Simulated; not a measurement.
# S2TlNi2, a composed functional: a self-consistent calculation at fixed positions

Program: an electronic-structure code (development build), plane waves with its own PAW datasets. The cell is a known structure type with other elements put in, then strained and with its atoms displaced. It was generated, and needn't be a real material.

## Input

Lengths are in Å, energies in eV and positions fractional. Keys for the starting density, mixing and convergence are left out.

```yaml
crystal:
  lattice:
    - [-0.045379, 3.874593, -0.019185]
    - [3.640239, -0.045379, 0.110022]
    - [1.607651, 1.947699, -6.48179]
  atoms:
    - { symbol: S, position: [0.408849, 0.344274, 0.257328] }
    - { symbol: S, position: [0.660964, 0.628039, 0.689656] }
    - { symbol: Tl, position: [0.946509, 0.977368, 0.005949] }
    - { symbol: Ni, position: [0.669779, 0.208042, 0.545771], spin: 2.0 }
    - { symbol: Ni, position: [0.275832, 0.753456, 0.486983], spin: 2.0 }
kpoints:
  mp_grid: { grid: [5, 5, 3], shift: [0, 0, 0] }
magnetization:
  spin_polarized: true
scf:
  occupations: { method: methfessel_paxton, width: 0.0336 }
hamiltonian:
  pseudopotentials: { kind: paw }
  xc: { exchange: pbesol, correlation: pbesol, exx: { coeff: 0.119 } }
basis:
  ecutwfc: 420
```

## Result

- Free energy: -24709.0106 eV per cell, -4941.8021 eV per atom (its zero depends on the PAW datasets)
- Energy extrapolated to zero smearing: -24709.0105 eV per cell
- Valence electrons: 61
- k-points at the start of the run: 38
- Spin: collinear
- Total spin moment of the cell: about 2.5 μB

Electrons near each atom are the smooth valence density's integral over a sphere (radii in Å: S 1.32, Tl 1.40, Ni 1.38). The spheres may overlap, only waves up to 11 Å⁻¹ are summed, and the values aren't ionic charges. The spin moments are the program's own, from other spheres that don't overlap.

| Atom | Electrons | Spin moment, μB |
|---|---|---|
| S 1 | 5.30 | 0.21 |
| S 2 | 5.74 | 0.15 |
| Tl 3 | 11.18 | 0.03 |
| Ni 4 | 18.13 | 0.79 |
| Ni 5 | 17.72 | 1.05 |

Long-wave Fourier components of the smooth valence density, as its integral over the cell times exp(-iG·r), in electrons:

| h k l | d, Å | Re | Im |
|---|---|---|---|
| 0 0 1 | 6.518 | -23.9 | 2.61 |
| 1 0 1 | 3.722 | 8.59 | 2.95 |
| 1 0 0 | 3.704 | -6.44 | 2.14 |
| 0 1 0 | 3.556 | 7.96 | 1.24 |
| 0 1 1 | 3.449 | 5.16 | -0.11 |
| 0 0 2 | 3.259 | 28.1 | -7.72 |
| 1 0 2 | 2.905 | 11.9 | 2.23 |
| 1 0 -1 | 2.879 | 22.6 | 4.44 |
| 0 1 -1 | 2.873 | 2.39 | -1.08 |
| 0 1 2 | 2.710 | 3.74 | 2.48 |
| 1 -1 0 | 2.683 | -15.2 | -1.39 |
| 1 1 1 | 2.620 | -14.5 | -1.90 |
| 1 -1 1 | 2.525 | 29.2 | -0.26 |
| 1 1 0 | 2.462 | 25.2 | 8.74 |

This state isn't known to be the ground state.
